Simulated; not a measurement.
# La2Co2AlC, r2SCAN: a self-consistent calculation at fixed positions

Program: an electronic-structure code (development build), plane waves with its own PAW datasets. The cell is strained, with displaced atoms. It was generated, and needn't be a real material.

## Input

Lengths are in Å, energies in eV and positions fractional. Keys for the starting density, mixing and convergence are left out.

```yaml
crystal:
  lattice:
    - [-2.024677, 2.92859, 4.491128]
    - [4.313004, 0.03846, 0.095469]
    - [2.080897, 3.126488, -4.598392]
  atoms:
    - { symbol: La, position: [0.173016, 0.701911, 0.790063] }
    - { symbol: La, position: [0.797159, 0.284751, 0.196343] }
    - { symbol: Co, position: [0.274556, 0.02183, 0.300759] }
    - { symbol: Co, position: [0.689413, 0.018731, 0.673117] }
    - { symbol: Al, position: [0.486894, 0.550157, 0.487403] }
    - { symbol: C, position: [4.8e-05, 0.983679, 0.015158] }
kpoints:
  mp_grid: { grid: [4, 5, 4], shift: [0.0, 0.0, 0.0] }
magnetization:
  spin_polarized: false
scf:
  occupations: { method: fermi_dirac }
  lower_state_search: "off"
hamiltonian:
  pseudopotentials: { kind: paw }
  xc: r2scan
basis:
  ecutwfc: 500
```

## Result

- Free energy: -23585.7640 eV per cell, -3930.9607 eV per atom (its zero depends on the PAW datasets)
- Energy extrapolated to zero smearing: -23585.6967 eV per cell
- Valence electrons: 63
- k-points at the start of the run: 42
- Spin: not polarised

Electrons near each atom are the smooth valence density's integral over a sphere (radii in Å: La 1.40, Co 1.39, Al 1.40, C 1.06). The spheres may overlap, only waves up to 11 Å⁻¹ are summed, and the values aren't ionic charges.

| Atom | Electrons |
|---|---|
| La 1 | 8.19 |
| La 2 | 8.21 |
| Co 3 | 17.37 |
| Co 4 | 16.95 |
| Al 5 | 2.28 |
| C 6 | 3.84 |

Long-wave Fourier components of the smooth valence density, as its integral over the cell times exp(-iG·r), in electrons:

| h k l | d, Å | Re | Im |
|---|---|---|---|
| 0 0 1 | 5.136 | -6.05 | -1.26 |
| 1 0 0 | 4.971 | -0.81 | -0.51 |
| 1 0 -1 | 4.587 | 23.9 | 0.69 |
| 0 1 0 | 3.970 | 27.1 | -3.06 |
| 1 -1 -1 | 3.834 | 24.7 | 3.96 |
| 0 1 1 | 3.543 | -17.5 | -0.60 |
| 1 -1 0 | 3.478 | -13.1 | -2.09 |
| 1 0 1 | 3.026 | -8.65 | -2.95 |
| 0 1 -1 | 2.851 | -0.42 | 2.18 |
| 1 1 0 | 2.826 | 1.56 | 0.97 |
| 1 -1 -2 | 2.782 | -4.82 | -0.81 |
| 1 0 -2 | 2.769 | -16.2 | 1.01 |
| 2 -1 -1 | 2.699 | 4.00 | -0.19 |
| 2 0 -1 | 2.691 | -6.98 | -1.10 |

This state isn't known to be the ground state.
